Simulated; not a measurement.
# Sn3, r2SCAN: a self-consistent calculation at fixed positions

Program: an electronic-structure code (development build), plane waves with its own PAW datasets. The cell is a crystal's, with a point defect. It was generated, and needn't be a real material.

## Input

Lengths are in Å, energies in eV and positions fractional. Keys for the starting density, mixing and convergence are left out.

```yaml
crystal:
  lattice:
    - [4.592054, -0.147656, 0.005098]
    - [-0.147656, 4.770713, 0.096336]
    - [0.005098, 0.096336, 4.509485]
  atoms:
    - { symbol: Sn, position: [0.991182, 0.473724, 0.494105] }
    - { symbol: Sn, position: [0.508762, 0.992323, 0.480731] }
    - { symbol: Sn, position: [0.509758, 0.508672, 0.013578] }
kpoints:
  mp_grid: { grid: [4, 4, 4], shift: [0.5, 0.0, 0.5] }
magnetization:
  spin_polarized: false
scf:
  occupations: { method: fermi_dirac }
  lower_state_search: "off"
hamiltonian:
  pseudopotentials: { kind: paw }
  xc: r2scan
basis:
  ecutwfc: 500
```

## Result

- Free energy: -18115.0295 eV per cell, -6038.3432 eV per atom (its zero depends on the PAW datasets)
- Energy extrapolated to zero smearing: -18114.9892 eV per cell
- Valence electrons: 42
- k-points at the start of the run: 32
- Spin: not polarised

Electrons near each atom are the smooth valence density's integral over a sphere (radii in Å: Sn 1.40). The spheres may overlap, only waves up to 11 Å⁻¹ are summed, and the values aren't ionic charges.

| Atom | Electrons |
|---|---|
| Sn 1 | 12.10 |
| Sn 2 | 12.10 |
| Sn 3 | 12.11 |

Long-wave Fourier components of the smooth valence density, as its integral over the cell times exp(-iG·r), in electrons:

| h k l | d, Å | Re | Im |
|---|---|---|---|
| 0 1 0 | 4.760 | -10.7 | -0.67 |
| 1 0 0 | 4.585 | -10.7 | 1.84 |
| 0 0 1 | 4.507 | -10.6 | -2.57 |
| 1 -1 0 | 3.412 | -8.89 | 1.85 |
| 0 1 1 | 3.343 | -8.82 | 1.53 |
| 1 0 1 | 3.221 | -8.48 | 1.03 |
| 1 0 -1 | 3.207 | -8.69 | -1.87 |
| 0 1 -1 | 3.207 | -8.59 | 1.45 |
| 1 1 0 | 3.203 | -8.36 | -2.81 |
| 1 -1 -1 | 2.756 | 22.3 | -2.18 |
| 1 -1 1 | 2.686 | 21.9 | -1.08 |
| 1 1 1 | 2.650 | 21.3 | 1.22 |
| 1 1 -1 | 2.573 | 20.9 | 0.17 |
| 0 2 0 | 2.380 | 18.9 | 2.02 |

This state isn't known to be the ground state.
